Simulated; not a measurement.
# BrI2NLi6H, a composed functional: a self-consistent calculation at fixed positions

Program: an electronic-structure code (development build), plane waves with its own PAW datasets. The cell is a crystal's, with a point defect. It was generated, and needn't be a real material.

## Input

Lengths are in Å, energies in eV and positions fractional. Keys for the starting density, mixing and convergence are left out.

```yaml
crystal:
  lattice:
    - [-0.021092, 4.670972, 4.580484]
    - [4.718109, 0.104245, 4.455147]
    - [4.824519, 4.652045, -0.002166]
  atoms:
    - { symbol: Br, position: [0.025681, 0.989583, 0.980417] }
    - { symbol: I, position: [0.760304, 0.755854, 0.754447] }
    - { symbol: I, position: [0.267001, 0.231605, 0.237843] }
    - { symbol: "N", position: [0.502946, 0.464107, 0.525814] }
    - { symbol: Li, position: [0.710477, 0.291323, 0.686567] }
    - { symbol: Li, position: [0.68102, 0.299359, 0.336052] }
    - { symbol: Li, position: [0.308618, 0.683389, 0.296919] }
    - { symbol: Li, position: [0.296721, 0.69181, 0.688606] }
    - { symbol: Li, position: [0.692249, 0.701008, 0.302567] }
    - { symbol: Li, position: [0.315116, 0.323764, 0.699055] }
    - { symbol: H, position: [0.025197, 0.461911, 0.94983] }
kpoints:
  mp_grid: { grid: [4, 4, 4], shift: [0.5, 0.5, 0.5] }
magnetization:
  spin_polarized: false
scf:
  occupations: { method: fermi_dirac, width: 0.0945 }
  lower_state_search: "off"
hamiltonian:
  pseudopotentials: { kind: paw }
  xc: { exchange: r2scan, correlation: pbesol }
basis:
  ecutwfc: 500
```

## Result

- Free energy: -19517.1118 eV per cell, -1774.2829 eV per atom (its zero depends on the PAW datasets)
- Energy extrapolated to zero smearing: -19517.0813 eV per cell
- Valence electrons: 65
- k-points at the start of the run: 32
- Spin: not polarised

Electrons near each atom are the smooth valence density's integral over a sphere (radii in Å: Br 1.40, I 1.40, N 1.02, Li 1.40, H 0.66). The spheres may overlap, only waves up to 11 Å⁻¹ are summed, and the values aren't ionic charges.

| Atom | Electrons |
|---|---|
| Br 1 | 6.16 |
| I 2 | 15.10 |
| I 3 | 15.11 |
| N 4 | 5.13 |
| Li 5 | 3.43 |
| Li 6 | 3.46 |
| Li 7 | 2.87 |
| Li 8 | 3.04 |
| Li 9 | 2.91 |
| Li 10 | 4.35 |
| H 11 | 0.59 |

Long-wave Fourier components of the smooth valence density, as its integral over the cell times exp(-iG·r), in electrons:

| h k l | d, Å | Re | Im |
|---|---|---|---|
| 1 0 0 | 5.415 | -4.26 | -0.94 |
| 1 1 1 | 5.381 | -8.98 | -0.27 |
| 0 0 1 | 5.379 | -2.44 | 1.91 |
| 0 1 0 | 5.220 | -3.09 | -0.99 |
| 0 1 1 | 4.780 | -12.0 | -0.57 |
| 1 0 1 | 4.607 | -10.7 | 0.57 |
| 1 1 0 | 4.516 | -12.1 | 2.55 |
| 1 1 2 | 3.349 | 27.4 | -1.08 |
| 1 0 -1 | 3.329 | 28.4 | -3.93 |
| 1 -1 0 | 3.287 | 26.1 | -3.66 |
| 2 1 1 | 3.270 | 26.4 | -2.19 |
| 1 2 1 | 3.238 | 27.6 | 3.13 |
| 0 1 -1 | 3.182 | 25.4 | 2.25 |
| 0 1 2 | 2.887 | -3.71 | -0.25 |

This state isn't known to be the ground state.
